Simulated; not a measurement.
# Hf2, PBE: a self-consistent calculation at fixed positions

Program: an electronic-structure code (development build), plane waves with its own PAW datasets. The cell matches entry 1539076 of the Crystallography Open Database, at 1.035 times its volume per atom.

## Input

Lengths are in Å, energies in eV and positions fractional. Keys for the starting density, mixing and convergence are left out.

```yaml
crystal:
  lattice:
    - [1.616406, 2.799693, 0.0]
    - [-1.616406, 2.799693, 0.0]
    - [0.0, 0.0, 5.108638]
  atoms:
    - { symbol: Hf, position: [0.3333, 0.3334, 0.25] }
    - { symbol: Hf, position: [0.6666, 0.6667, 0.75] }
kpoints:
  mp_grid: { grid: [6, 6, 4], shift: [0.0, 0.0, 0.5] }
magnetization:
  spin_polarized: false
scf:
  occupations: { method: fermi_dirac }
  lower_state_search: "off"
hamiltonian:
  pseudopotentials: { kind: paw }
  xc: pbe
basis:
  ecutwfc: 420
```

## Result

- Free energy: -31442.7167 eV per cell, -15721.3584 eV per atom (its zero depends on the PAW datasets)
- Energy extrapolated to zero smearing: -31442.6792 eV per cell
- Valence electrons: 52
- k-points at the start of the run: 26
- Spin: not polarised

Electrons near each atom are the smooth valence density's integral over a sphere (radii in Å: Hf 1.40). The spheres may overlap, only waves up to 11 Å⁻¹ are summed, and the values aren't ionic charges.

| Atom | Electrons |
|---|---|
| Hf 1 | 23.95 |
| Hf 2 | 23.95 |

Long-wave Fourier components of the smooth valence density, as its integral over the cell times exp(-iG·r), in electrons:

| h k l | d, Å | Re | Im |
|---|---|---|---|
| 0 1 0 | 2.800 | -16.6 | 0.01 |
| 1 0 0 | 2.800 | -16.6 | -0.01 |
| 1 1 0 | 2.800 | -16.6 | 0.00 |
| 0 0 2 | 2.554 | -30.8 | 0.00 |
| 0 1 1 | 2.455 | -25.7 | 0.01 |
| 0 1 -1 | 2.455 | 25.7 | -0.01 |
| 1 0 1 | 2.455 | -25.7 | -0.01 |
| 1 0 -1 | 2.455 | 25.7 | 0.01 |
| 1 1 1 | 2.455 | 25.7 | 0.00 |
| 1 1 -1 | 2.455 | -25.7 | 0.00 |
| 0 1 2 | 1.887 | 11.4 | 0.00 |
| 0 1 -2 | 1.887 | 11.4 | 0.00 |
| 1 0 2 | 1.887 | 11.4 | 0.00 |
| 1 0 -2 | 1.887 | 11.4 | 0.00 |

This state isn't known to be the ground state.
